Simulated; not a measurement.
# Pd2Br4, PBE: a self-consistent calculation at fixed positions

Program: an electronic-structure code (development build), plane waves with its own PAW datasets. The cell is a known structure type with other elements put in, at an estimated volume. It was generated, and needn't be a real material.

## Input

Lengths are in Å, energies in eV and positions fractional. Keys for the starting density, mixing and convergence are left out.

```yaml
crystal:
  lattice:
    - [6.346624, 0.0, 0.0]
    - [0.0, 6.346624, 0.0]
    - [0.0, 0.0, 4.33362]
  atoms:
    - { symbol: Pd, position: [0.0, 0.0, 0.0] }
    - { symbol: Pd, position: [0.5, 0.5, 0.5] }
    - { symbol: Br, position: [0.302, 0.302, 0.0] }
    - { symbol: Br, position: [0.198, 0.802, 0.5] }
    - { symbol: Br, position: [0.698, 0.698, 0.0] }
    - { symbol: Br, position: [0.802, 0.198, 0.5] }
kpoints:
  mp_grid: { grid: [3, 3, 4], shift: [0.0, 0.0, 0.5] }
magnetization:
  spin_polarized: false
scf:
  occupations: { method: fermi_dirac }
  lower_state_search: "off"
hamiltonian:
  pseudopotentials: { kind: paw }
  xc: pbe
basis:
  ecutwfc: 420
```

## Result

- Free energy: -25079.5381 eV per cell, -4179.9230 eV per atom (its zero depends on the PAW datasets)
- Energy extrapolated to zero smearing: -25079.4541 eV per cell
- Valence electrons: 64
- k-points at the start of the run: 6
- Spin: not polarised

Electrons near each atom are the smooth valence density's integral over a sphere (radii in Å: Pd 1.40, Br 1.40). The spheres may overlap, only waves up to 11 Å⁻¹ are summed, and the values aren't ionic charges.

| Atom | Electrons |
|---|---|
| Pd 1 | 16.90 |
| Pd 2 | 16.90 |
| Br 3 | 5.95 |
| Br 4 | 5.95 |
| Br 5 | 5.95 |
| Br 6 | 5.95 |

Long-wave Fourier components of the smooth valence density, as the integral over the cell of the density times exp(-iG·r), in electrons:

| h k l | d, Å | Re | Im |
|---|---|---|---|
| 1 1 0 | 4.488 | 30.8 | 0.00 |
| 1 -1 0 | 4.488 | 30.8 | 0.00 |
| 0 1 1 | 3.579 | 21.3 | 0.00 |
| 0 1 -1 | 3.579 | 21.3 | 0.00 |
| 1 0 1 | 3.579 | 21.3 | 0.00 |
| 1 0 -1 | 3.579 | 21.3 | 0.00 |
| 0 2 0 | 3.173 | 14.4 | 0.00 |
| 2 0 0 | 3.173 | 14.4 | 0.00 |
| 1 1 1 | 3.117 | -10.8 | 0.00 |
| 1 1 -1 | 3.117 | -10.8 | 0.00 |
| 1 -1 1 | 3.117 | 10.8 | 0.00 |
| 1 -1 -1 | 3.117 | 10.8 | 0.00 |
| 1 2 0 | 2.838 | 5.81 | 0.00 |
| 1 -2 0 | 2.838 | -5.81 | 0.00 |

This state isn't known to be the ground state.
